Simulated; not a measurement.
# EuSi2I2, HSE06: a self-consistent calculation at fixed positions

Program: an electronic-structure code (development build), plane waves with its own PAW datasets. The cell is a known structure type with other elements put in, at an estimated volume. It was generated, and needn't be a real material.

## Input

Lengths are in Å, energies in eV and positions fractional. Keys for the starting density, mixing and convergence are left out.

```yaml
crystal:
  lattice:
    - [2.468469, 4.27551, 0.0]
    - [-2.468469, 4.27551, 0.0]
    - [0.0, 0.0, 8.571449]
  atoms:
    - { symbol: Eu, position: [0.0, 0.0, 0.0] }
    - { symbol: Si, position: [0.33333, 0.33334, 0.2617] }
    - { symbol: Si, position: [0.66667, 0.66666, 0.7383] }
    - { symbol: I, position: [0.33333, 0.33334, 0.6298] }
    - { symbol: I, position: [0.66667, 0.66666, 0.3702] }
kpoints:
  mp_grid: { grid: [3, 3, 1], shift: [0, 0, 0] }
magnetization:
  spin_polarized: false
scf:
  occupations: { method: fermi_dirac }
hamiltonian:
  pseudopotentials: { kind: paw }
  xc: hse06
basis:
  ecutwfc: 420
```

## Result

The hybrid ran on the mesh above. Its free energy and density were then corrected to a 4×4×2 mesh, by adding the change that a PBE run showed between the two meshes.

- Free energy: -25063.9453 eV per cell, -5012.7891 eV per atom (its zero depends on the PAW datasets)
- Valence electrons: 59
- Spin: not polarised

Electrons near each atom are the smooth valence density's integral over a sphere (radii in Å: Eu 1.40, Si 1.40, I 1.40). The spheres may overlap, only waves up to 11 Å⁻¹ are summed, and the values aren't ionic charges.

| Atom | Electrons |
|---|---|
| Eu 1 | 14.44 |
| Si 2 | 2.77 |
| Si 3 | 2.77 |
| I 4 | 15.01 |
| I 5 | 15.01 |

Long-wave Fourier components of the smooth valence density, as its integral over the cell times exp(-iG·r), in electrons:

| h k l | d, Å | Re | Im |
|---|---|---|---|
| 0 0 1 | 8.571 | -6.70 | 0.00 |
| 0 0 2 | 4.286 | 6.60 | 0.00 |
| 0 1 0 | 4.276 | -2.82 | 0.00 |
| 1 0 0 | 4.276 | -2.81 | 0.00 |
| 1 1 0 | 4.276 | -2.82 | 0.00 |
| 0 1 1 | 3.826 | 31.9 | 0.00 |
| 0 1 -1 | 3.826 | 7.46 | 0.00 |
| 1 0 1 | 3.826 | 31.9 | 0.00 |
| 1 0 -1 | 3.826 | 7.48 | 0.00 |
| 1 1 1 | 3.826 | 7.46 | 0.00 |
| 1 1 -1 | 3.826 | 31.9 | 0.00 |
| 0 1 2 | 3.027 | -6.07 | 0.00 |
| 0 1 -2 | 3.027 | 28.5 | 0.00 |
| 1 0 2 | 3.027 | -6.10 | 0.00 |

A later search on this cell and these settings reached a lower state, so the state above isn't the ground state.
